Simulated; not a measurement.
# BF2, PBE0: a self-consistent calculation at fixed positions

Program: an electronic-structure code (development build), plane waves with its own PAW datasets. The system is an isolated atom, molecule or cluster in a periodic box.

## Input

Lengths are in Å, energies in eV and positions fractional. Keys for the starting density, mixing and convergence are left out.

```yaml
crystal:
  lattice:
    - [8.622533, 0.0, 0.0]
    - [0.0, 8.610412, 0.0]
    - [0.0, 0.0, 9.488353]
  atoms:
    - { symbol: B, position: [0.553405214, 0.448682274, 0.502746497], spin: 1.0 }
    - { symbol: F, position: [0.446594786, 0.440626021, 0.60602859] }
    - { symbol: F, position: [0.527316157, 0.559373979, 0.39397141] }
kpoints:
  mp_grid: { grid: [1, 1, 1], shift: [0, 0, 0] }
magnetization:
  spin_polarized: true
scf:
  occupations: { method: fermi_dirac }
hamiltonian:
  pseudopotentials: { kind: paw }
  xc: pbe0
basis:
  ecutwfc: 420
```

## Result

- Free energy: -1771.6857 eV per cell, -590.5619 eV per atom (its zero depends on the PAW datasets)
- Valence electrons: 17
- k-points at the start of the run: 1
- Spin: collinear
- Total spin moment of the cell: about 1.0 μB

Electrons near each atom are the smooth valence density's integral over a sphere (radii in Å: B 1.15, F 0.96). The spheres may overlap, only waves up to 11 Å⁻¹ are summed, and the values aren't ionic charges. The spin moments are the program's own, from other spheres that don't overlap.

| Atom | Electrons | Spin moment, μB |
|---|---|---|
| B 1 | 4.11 | 0.16 |
| F 2 | 6.82 | 0.04 |
| F 3 | 6.77 | 0.05 |

Long-wave Fourier components of the smooth valence density, as its integral over the cell times exp(-iG·r), in electrons:

| h k l | d, Å | Re | Im |
|---|---|---|---|
| 0 0 1 | 9.488 | -13.4 | 0.01 |
| 1 0 0 | 8.623 | -15.6 | -0.27 |
| 0 1 0 | 8.610 | -15.1 | -0.77 |
| 1 0 1 | 6.381 | 14.3 | 0.23 |
| 1 0 -1 | 6.381 | 10.1 | -0.07 |
| 0 1 1 | 6.376 | 15.0 | 0.70 |
| 0 1 -1 | 6.376 | 8.80 | 0.71 |
| 1 1 0 | 6.093 | 12.9 | 0.82 |
| 1 -1 0 | 6.093 | 14.8 | -0.23 |
| 1 1 1 | 5.127 | -15.0 | -0.99 |
| 1 1 -1 | 5.127 | -5.46 | -0.25 |
| 1 -1 1 | 5.127 | -10.6 | 0.45 |
| 1 -1 -1 | 5.127 | -12.5 | 0.29 |
| 0 0 2 | 4.744 | 4.84 | -0.03 |

This state isn't known to be the ground state.
